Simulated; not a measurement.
# Cd2FP2, a composed functional: a self-consistent calculation at fixed positions

Program: an electronic-structure code (development build), plane waves with its own PAW datasets. The cell is a known structure type with other elements put in, at an estimated volume, with no exact symmetry. It was generated, and needn't be a real material.

## Input

Lengths are in Å, energies in eV and positions fractional. Keys for the starting density, mixing and convergence are left out.

```yaml
crystal:
  lattice:
    - [2.14996418, 3.56342458, -0.01907813]
    - [-2.07375231, 3.5194239, 0.0812149]
    - [-0.16487245, 0.05897453, 6.50016437]
  atoms:
    - { symbol: Cd, position: [0.332183, 0.317303, 0.63742] }
    - { symbol: Cd, position: [0.667613, 0.611941, 0.353606] }
    - { symbol: F, position: [0.9999, 0.984135, 0.998597] }
    - { symbol: P, position: [0.323519, 0.347613, 0.252933] }
    - { symbol: P, position: [0.687486, 0.658815, 0.772583] }
kpoints:
  mp_grid: { grid: [5, 5, 3], shift: [0.0, 0.5, 0.5] }
magnetization:
  spin_polarized: false
scf:
  occupations: { method: cold, width: 0.1716 }
  lower_state_search: "off"
hamiltonian:
  pseudopotentials: { kind: paw }
  xc: { exchange: { rpbe: 0.42, slater: 0.58 }, correlation: pbe }
basis:
  ecutwfc: 420
```

## Result

- Free energy: -18547.3818 eV per cell, -3709.4764 eV per atom (its zero depends on the PAW datasets)
- Energy extrapolated to zero smearing: -18547.3808 eV per cell
- Valence electrons: 57
- k-points at the start of the run: 38
- Spin: not polarised

Electrons near each atom are the smooth valence density's integral over a sphere (radii in Å: Cd 1.40, F 0.96, P 1.39). The spheres may overlap, only waves up to 11 Å⁻¹ are summed, and the values aren't ionic charges.

| Atom | Electrons |
|---|---|
| Cd 1 | 18.95 |
| Cd 2 | 18.99 |
| F 3 | 6.52 |
| P 4 | 4.42 |
| P 5 | 4.14 |

Long-wave Fourier components of the smooth valence density, as its integral over the cell times exp(-iG·r), in electrons:

| h k l | d, Å | Re | Im |
|---|---|---|---|
| 0 0 1 | 6.494 | -15.5 | -0.63 |
| 1 0 0 | 3.660 | -10.9 | 0.01 |
| 0 1 0 | 3.590 | -14.2 | -3.36 |
| 1 1 0 | 3.540 | -7.94 | -1.84 |
| 0 0 2 | 3.247 | -4.12 | 0.40 |
| 1 0 -1 | 3.235 | -1.08 | 0.37 |
| 0 1 1 | 3.213 | 29.5 | 7.91 |
| 1 0 1 | 3.144 | 29.5 | 1.25 |
| 1 1 1 | 3.133 | -3.76 | -3.00 |
| 1 1 -1 | 3.084 | 28.2 | 5.52 |
| 0 1 -1 | 3.076 | 1.96 | -0.65 |
| 0 1 2 | 2.472 | -8.78 | -3.78 |
| 1 0 -2 | 2.470 | 27.6 | -1.17 |
| 1 1 2 | 2.415 | 26.9 | 6.49 |

This state isn't known to be the ground state.
